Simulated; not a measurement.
# TmK3O8V2, r2SCAN: a self-consistent calculation at fixed positions

Program: an electronic-structure code (development build), plane waves with its own PAW datasets. The cell is strained, with displaced atoms. It was generated, and needn't be a real material.

## Input

Lengths are in Å, energies in eV and positions fractional. Keys for the starting density, mixing and convergence are left out.

```yaml
crystal:
  lattice:
    - [5.8304342, -0.04761718, -0.06342507]
    - [-2.95645479, 5.20910131, 0.04920693]
    - [-0.08202085, 0.02612351, 7.57194759]
  atoms:
    - { symbol: Tm, position: [0.99529221, 0.00282911, 0.49818537] }
    - { symbol: K, position: [0.66613974, 0.33824654, 0.70256877] }
    - { symbol: K, position: [0.317838, 0.65361367, 0.30151772] }
    - { symbol: O, position: [0.66980769, 0.33459851, 0.03554753] }
    - { symbol: O, position: [0.34118523, 0.67755741, 0.96543909] }
    - { symbol: O, position: [0.17524667, 0.8290275, 0.67349259] }
    - { symbol: O, position: [0.16286842, 0.34372851, 0.67033711] }
    - { symbol: O, position: [0.66209651, 0.82680569, 0.67228078] }
    - { symbol: O, position: [0.82507884, 0.16647545, 0.32773722] }
    - { symbol: O, position: [0.35532436, 0.18631489, 0.33274633] }
    - { symbol: O, position: [0.82176524, 0.65324655, 0.32778314] }
    - { symbol: V, position: [0.67749806, 0.33035749, 0.25781758] }
    - { symbol: V, position: [0.32931873, 0.66364312, 0.74332729] }
    - { symbol: K, position: [0.99811641, 0.00379639, 0.00342978] }
kpoints:
  mp_grid: { grid: [4, 4, 3], shift: [0.5, 0.0, 0.5] }
magnetization:
  spin_polarized: false
scf:
  occupations: { method: fermi_dirac, width: 0.0905 }
  lower_state_search: standard
hamiltonian:
  pseudopotentials: { kind: paw }
  xc: r2scan
basis:
  ecutwfc: 500
```

## Result

- Free energy: -27948.6554 eV per cell, -1996.3325 eV per atom (its zero depends on the PAW datasets)
- Energy extrapolated to zero smearing: -27948.4894 eV per cell
- Valence electrons: 124
- k-points at the start of the run: 24
- Spin: not polarised

Electrons near each atom are the smooth valence density's integral over a sphere (radii in Å: Tm 1.40, K 1.40, O 0.95, V 1.40). The spheres may overlap, only waves up to 11 Å⁻¹ are summed, and the values aren't ionic charges.

| Atom | Electrons |
|---|---|
| Tm 1 | 21.06 |
| K 2 | 7.86 |
| K 3 | 7.86 |
| O 4 | 5.69 |
| O 5 | 5.69 |
| O 6 | 5.77 |
| O 7 | 5.75 |
| O 8 | 5.74 |
| O 9 | 5.84 |
| O 10 | 5.75 |
| O 11 | 5.73 |
| V 12 | 14.84 |
| V 13 | 14.61 |
| K 14 | 7.80 |

Long-wave Fourier components of the smooth valence density, as its integral over the cell times exp(-iG·r), in electrons:

| h k l | d, Å | Re | Im |
|---|---|---|---|
| 0 0 1 | 7.571 | -24.3 | -0.29 |
| 0 1 0 | 5.185 | 6.79 | -0.88 |
| 1 -1 0 | 5.116 | 6.83 | 1.62 |
| 1 0 0 | 5.047 | 8.53 | 1.36 |
| 0 1 1 | 4.291 | -33.9 | 0.69 |
| 1 -1 -1 | 4.283 | -0.40 | -0.97 |
| 0 1 -1 | 4.265 | 1.79 | 0.61 |
| 1 0 -1 | 4.230 | -34.3 | 0.32 |
| 1 -1 1 | 4.196 | -33.4 | -0.51 |
| 1 0 1 | 4.169 | 0.81 | -0.83 |
| 0 0 2 | 3.785 | -12.4 | 0.61 |
| 1 -1 -2 | 3.076 | 27.9 | 0.54 |
| 0 1 2 | 3.067 | 28.1 | -0.22 |
| 1 0 -2 | 3.051 | 25.7 | 0.61 |

This state isn't known to be the ground state.
